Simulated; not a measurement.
# HgPd, PBE with spin-orbit coupling: a self-consistent calculation at fixed positions

Program: an electronic-structure code (development build), plane waves with its own PAW datasets. The cell is a known structure type with other elements put in, at an estimated volume. It was generated, and needn't be a real material.

## Input

Lengths are in Å, energies in eV and positions fractional. Keys for the starting density, mixing and convergence are left out.

```yaml
crystal:
  lattice:
    - [2.909364, 0.0, 0.0]
    - [0.0, 2.909364, 0.0]
    - [0.0, 0.0, 3.745647]
  atoms:
    - { symbol: Hg, position: [0.0, 0.0, 0.0] }
    - { symbol: Pd, position: [0.5, 0.5, 0.5] }
kpoints:
  mp_grid: { grid: [6, 6, 5], shift: [0.5, 0.5, 0.0] }
magnetization:
  noncollinear: true
  spin_orbit: true
scf:
  occupations: { method: fermi_dirac }
hamiltonian:
  pseudopotentials: { kind: paw_fr }
  xc: pbe
basis:
  ecutwfc: 420
```

## Result

- Free energy: -20829.1736 eV per cell, -10414.5868 eV per atom (its zero depends on the PAW datasets)
- Energy extrapolated to zero smearing: -20829.1630 eV per cell
- Valence electrons: 38
- k-points at the start of the run: 18
- Spin: spinor wavefunctions, with every site's spin moment under 0.01 μB

Electrons near each atom are the smooth valence density's integral over a sphere (radii in Å: Hg 1.40, Pd 1.40). The spheres may overlap, only waves up to 11 Å⁻¹ are summed, and the values aren't ionic charges.

| Atom | Electrons |
|---|---|
| Hg 1 | 18.82 |
| Pd 2 | 17.42 |

Long-wave Fourier components of the smooth valence density, as its integral over the cell times exp(-iG·r), in electrons:

| h k l | d, Å | Re | Im |
|---|---|---|---|
| 0 0 1 | 3.746 | 1.04 | 0.00 |
| 0 1 0 | 2.909 | 0.77 | 0.00 |
| 1 0 0 | 2.909 | 0.77 | 0.00 |
| 0 1 1 | 2.298 | 18.4 | 0.00 |
| 0 1 -1 | 2.298 | 18.4 | 0.00 |
| 1 0 1 | 2.298 | 18.4 | 0.00 |
| 1 0 -1 | 2.298 | 18.4 | 0.00 |
| 1 1 0 | 2.057 | 15.8 | 0.00 |
| 1 -1 0 | 2.057 | 15.8 | 0.00 |
| 0 0 2 | 1.873 | 13.6 | 0.00 |
| 1 1 1 | 1.803 | 0.20 | 0.00 |
| 1 1 -1 | 1.803 | 0.20 | 0.00 |
| 1 -1 1 | 1.803 | 0.20 | 0.00 |
| 1 -1 -1 | 1.803 | 0.20 | 0.00 |

This state isn't known to be the ground state.
